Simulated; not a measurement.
# Rh4As4S4, PBE: a self-consistent calculation at fixed positions

Program: an electronic-structure code (development build), plane waves with its own PAW datasets. The cell is a known structure type with other elements put in, then strained and with its atoms displaced. It was generated, and needn't be a real material.

## Input

Lengths are in Å, energies in eV and positions fractional. Keys for the starting density, mixing and convergence are left out.

```yaml
crystal:
  lattice:
    - [5.785331, 0.013531, 0.013348]
    - [0.013531, 5.634692, -0.034999]
    - [0.013348, -0.034999, 5.709151]
  atoms:
    - { symbol: Rh, position: [0.971479, 0.978686, 0.02485] }
    - { symbol: Rh, position: [0.518441, 0.998638, 0.518219] }
    - { symbol: Rh, position: [0.545266, 0.482123, 0.008858] }
    - { symbol: Rh, position: [0.995942, 0.490623, 0.492185] }
    - { symbol: As, position: [0.574484, 0.595466, 0.583782] }
    - { symbol: As, position: [0.895072, 0.371555, 0.071974] }
    - { symbol: As, position: [0.151011, 0.891384, 0.405775] }
    - { symbol: As, position: [0.367802, 0.148317, 0.864099] }
    - { symbol: S, position: [0.377023, 0.411833, 0.418002] }
    - { symbol: S, position: [0.114848, 0.644618, 0.883408] }
    - { symbol: S, position: [0.928138, 0.102772, 0.583328] }
    - { symbol: S, position: [0.634476, 0.890762, 0.131319] }
kpoints:
  mp_grid: { grid: [3, 3, 3], shift: [0.5, 0.5, 0.5] }
magnetization:
  spin_polarized: false
scf:
  occupations: { method: fermi_dirac }
  lower_state_search: "off"
hamiltonian:
  pseudopotentials: { kind: paw }
  xc: pbe
basis:
  ecutwfc: 420
```

## Result

- Free energy: -48644.2402 eV per cell, -4053.6867 eV per atom (its zero depends on the PAW datasets)
- Energy extrapolated to zero smearing: -48644.2168 eV per cell
- Valence electrons: 152
- k-points at the start of the run: 14
- Spin: not polarised

Electrons near each atom are the smooth valence density's integral over a sphere (radii in Å: Rh 1.40, As 1.40, S 1.32). The spheres may overlap, only waves up to 11 Å⁻¹ are summed, and the values aren't ionic charges.

| Atom | Electrons |
|---|---|
| Rh 1 | 16.95 |
| Rh 2 | 16.76 |
| Rh 3 | 16.72 |
| Rh 4 | 16.59 |
| As 5 | 15.05 |
| As 6 | 14.74 |
| As 7 | 14.74 |
| As 8 | 14.34 |
| S 9 | 6.24 |
| S 10 | 5.60 |
| S 11 | 5.79 |
| S 12 | 5.69 |

Long-wave Fourier components of the smooth valence density, as the integral over the cell of the density times exp(-iG·r), in electrons:

| h k l | d, Å | Re | Im |
|---|---|---|---|
| 1 0 0 | 5.785 | -0.83 | 1.74 |
| 0 0 1 | 5.709 | -3.32 | 0.99 |
| 0 1 0 | 5.634 | -1.41 | -3.33 |
| 1 0 1 | 4.073 | 10.1 | -6.73 |
| 1 0 -1 | 4.054 | 2.61 | 25.1 |
| 1 1 0 | 4.046 | 4.45 | -14.6 |
| 0 1 -1 | 4.035 | -5.78 | -16.4 |
| 1 -1 0 | 4.027 | 2.13 | -15.2 |
| 0 1 1 | 3.986 | 2.67 | -18.2 |
| 1 1 -1 | 3.310 | 21.1 | 13.7 |
| 1 -1 1 | 3.309 | 25.4 | 1.09 |
| 1 1 1 | 3.292 | 17.2 | -6.88 |
| 1 -1 -1 | 3.272 | 18.9 | -10.8 |
| 2 0 0 | 2.893 | 44.8 | -2.22 |

This state isn't known to be the ground state.
